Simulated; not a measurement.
# TaAl3, r2SCAN: a self-consistent calculation at fixed positions

Program: an electronic-structure code (development build), plane waves with its own PAW datasets. The cell is strained, with displaced atoms. It was generated, and needn't be a real material.

## Input

Lengths are in Å, energies in eV and positions fractional. Keys for the starting density, mixing and convergence are left out.

```yaml
crystal:
  lattice:
    - [-0.017611, 3.974117, -0.00755]
    - [4.040917, -0.017611, 0.014109]
    - [1.995969, 1.986647, -4.312058]
  atoms:
    - { symbol: Ta, position: [0.504877, 0.478727, 0.002872] }
    - { symbol: Al, position: [0.007956, 0.986638, 0.03921] }
    - { symbol: Al, position: [0.677972, 0.218926, 0.525795] }
    - { symbol: Al, position: [0.232065, 0.762373, 0.511421] }
kpoints:
  mp_grid: { grid: [5, 5, 4], shift: [0.0, 0.0, 0.0] }
magnetization:
  spin_polarized: false
scf:
  occupations: { method: gaussian, width: 0.1377 }
  lower_state_search: "off"
hamiltonian:
  pseudopotentials: { kind: paw }
  xc: r2scan
basis:
  ecutwfc: 500
```

## Result

- Free energy: -11566.3893 eV per cell, -2891.5973 eV per atom (its zero depends on the PAW datasets)
- Energy extrapolated to zero smearing: -11566.3848 eV per cell
- Valence electrons: 22
- k-points at the start of the run: 51
- Spin: not polarised

Electrons near each atom are the smooth valence density's integral over a sphere (radii in Å: Ta 1.40, Al 1.40). The spheres may overlap, only waves up to 11 Å⁻¹ are summed, and the values aren't ionic charges.

| Atom | Electrons |
|---|---|
| Ta 1 | 11.15 |
| Al 2 | 2.19 |
| Al 3 | 2.19 |
| Al 4 | 2.18 |

Long-wave Fourier components of the smooth valence density, as its integral over the cell times exp(-iG·r), in electrons:

| h k l | d, Å | Re | Im |
|---|---|---|---|
| 0 0 1 | 4.315 | 7.71 | -0.17 |
| 0 1 0 | 3.670 | -6.78 | -1.01 |
| 0 1 1 | 3.650 | -7.26 | -1.11 |
| 1 0 1 | 3.615 | -6.85 | 0.15 |
| 1 0 0 | 3.604 | -7.37 | 0.09 |
| 1 -1 0 | 2.846 | 5.69 | -1.28 |
| 1 1 1 | 2.821 | 5.71 | 0.26 |
| 1 -1 1 | 2.384 | 4.72 | -0.85 |
| 1 -1 -1 | 2.367 | 4.67 | -0.63 |
| 1 1 0 | 2.364 | 4.63 | 0.49 |
| 1 1 2 | 2.359 | 4.61 | 0.31 |
| 0 1 -1 | 2.351 | -4.43 | -0.68 |
| 0 1 2 | 2.336 | -4.38 | -0.44 |
| 1 0 2 | 2.334 | -4.42 | 0.25 |

This state isn't known to be the ground state.
